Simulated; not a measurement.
# KH, r2SCAN: a self-consistent calculation at fixed positions

Program: an electronic-structure code (development build), plane waves with its own PAW datasets. The cell is a known structure type with other elements put in, then strained and with its atoms displaced. It was generated, and needn't be a real material.

## Input

Lengths are in Å, energies in eV and positions fractional. Keys for the starting density, mixing and convergence are left out.

```yaml
crystal:
  lattice:
    - [0.105275, 2.924817, 2.88108]
    - [2.855179, 0.073848, 2.912506]
    - [2.857224, 2.958288, 0.071804]
  atoms:
    - { symbol: K, position: [0.971735, 0.021422, 0.021306] }
    - { symbol: H, position: [0.474264, 0.490453, 0.54534] }
kpoints:
  mp_grid: { grid: [6, 6, 6], shift: [0.0, 0.5, 0.0] }
magnetization:
  spin_polarized: false
scf:
  occupations: { method: fermi_dirac }
  lower_state_search: "off"
hamiltonian:
  pseudopotentials: { kind: paw }
  xc: r2scan
basis:
  ecutwfc: 500
```

## Result

- Free energy: -1558.9954 eV per cell, -779.4977 eV per atom (its zero depends on the PAW datasets)
- Energy extrapolated to zero smearing: -1558.9954 eV per cell
- Valence electrons: 10
- k-points at the start of the run: 108
- Spin: not polarised

Electrons near each atom are the smooth valence density's integral over a sphere (radii in Å: K 1.40, H 0.66). The spheres may overlap, only waves up to 11 Å⁻¹ are summed, and the values aren't ionic charges.

| Atom | Electrons |
|---|---|
| K 1 | 7.83 |
| H 2 | 0.61 |

Long-wave Fourier components of the smooth valence density, as its integral over the cell times exp(-iG·r), in electrons:

| h k l | d, Å | Re | Im |
|---|---|---|---|
| 1 1 1 | 3.394 | 4.61 | -0.45 |
| 0 0 1 | 3.282 | 4.52 | -0.47 |
| 0 1 0 | 3.280 | 4.48 | -0.78 |
| 1 0 0 | 3.230 | 4.41 | 0.81 |
| 1 0 1 | 2.903 | 5.74 | 0.11 |
| 1 1 0 | 2.859 | 5.64 | 0.39 |
| 0 1 1 | 2.801 | 5.36 | -1.44 |
| 1 1 2 | 2.054 | 3.45 | -0.85 |
| 2 1 1 | 2.050 | 3.53 | 0.31 |
| 1 2 1 | 2.038 | 3.43 | -0.68 |
| 0 1 -1 | 2.024 | 3.43 | 0.15 |
| 1 -1 0 | 1.979 | 3.17 | 0.93 |
| 1 0 -1 | 1.966 | 3.09 | 1.06 |
| 2 1 2 | 1.773 | 1.94 | -0.04 |

This state isn't known to be the ground state.
